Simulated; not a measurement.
# Y2Se6Ag2Ba, r2SCAN: a self-consistent calculation at fixed positions

Program: an electronic-structure code (development build), plane waves with its own PAW datasets. The cell is a crystal's, with a point defect. It was generated, and needn't be a real material.

## Input

Lengths are in Å, energies in eV and positions fractional. Keys for the starting density, mixing and convergence are left out.

```yaml
crystal:
  lattice:
    - [4.177729, -0.005685, 0.013837]
    - [2.098273, -6.969648, 0.014784]
    - [-0.034719, 0.011925, -10.502795]
  atoms:
    - { symbol: "Y", position: [0.973799, 0.011787, 0.990828] }
    - { symbol: "Y", position: [0.959323, 0.000914, 0.506356] }
    - { symbol: Se, position: [0.579244, 0.717327, 0.943321] }
    - { symbol: Se, position: [0.413804, 0.258171, 0.469014] }
    - { symbol: Se, position: [0.348724, 0.287347, 0.054145] }
    - { symbol: Se, position: [0.662941, 0.715183, 0.51694] }
    - { symbol: Ag, position: [0.4859, 0.924169, 0.741746] }
    - { symbol: Ag, position: [0.506201, 0.023322, 0.255683] }
    - { symbol: Se, position: [0.108093, 0.840807, 0.26806] }
    - { symbol: Se, position: [0.944426, 0.156384, 0.748936] }
    - { symbol: Ba, position: [0.253094, 0.49994, 0.738554] }
kpoints:
  mp_grid: { grid: [5, 3, 2], shift: [0.0, 0.0, 0.0] }
magnetization:
  spin_polarized: false
scf:
  occupations: { method: fermi_dirac }
  lower_state_search: "off"
hamiltonian:
  pseudopotentials: { kind: paw }
  xc: r2scan
basis:
  ecutwfc: 500
```

## Result

- Free energy: -61773.9250 eV per cell, -5615.8114 eV per atom (its zero depends on the PAW datasets)
- Energy extrapolated to zero smearing: -61773.8042 eV per cell
- Valence electrons: 166
- k-points at the start of the run: 16
- Spin: not polarised

Electrons near each atom are the smooth valence density's integral over a sphere (radii in Å: Y 1.40, Se 1.40, Ag 1.40, Ba 1.40). The spheres may overlap, only waves up to 11 Å⁻¹ are summed, and the values aren't ionic charges.

| Atom | Electrons |
|---|---|
| Y 1 | 8.75 |
| Y 2 | 8.99 |
| Se 3 | 15.07 |
| Se 4 | 15.10 |
| Se 5 | 14.95 |
| Se 6 | 15.02 |
| Ag 7 | 18.22 |
| Ag 8 | 18.14 |
| Se 9 | 15.13 |
| Se 10 | 15.31 |
| Ba 11 | 7.37 |

Long-wave Fourier components of the smooth valence density, as its integral over the cell times exp(-iG·r), in electrons:

| h k l | d, Å | Re | Im |
|---|---|---|---|
| 0 0 1 | 10.503 | -5.60 | 8.79 |
| 0 1 0 | 6.967 | 48.9 | 4.55 |
| 0 1 -1 | 5.812 | -3.85 | 5.61 |
| 0 1 1 | 5.800 | -4.04 | -9.63 |
| 0 0 2 | 5.251 | -2.39 | 4.45 |
| 0 1 -2 | 4.198 | -20.3 | -7.65 |
| 0 1 2 | 4.189 | -40.9 | -2.21 |
| 1 1 0 | 4.005 | -18.6 | -1.51 |
| 1 0 0 | 3.999 | -30.8 | -6.57 |
| 1 1 -1 | 3.751 | -23.6 | -8.69 |
| 1 0 -1 | 3.744 | 13.2 | -10.1 |
| 1 1 1 | 3.733 | 30.4 | -3.39 |
| 1 0 1 | 3.730 | -13.2 | -5.03 |
| 0 0 3 | 3.501 | -0.73 | -5.57 |

This state isn't known to be the ground state.
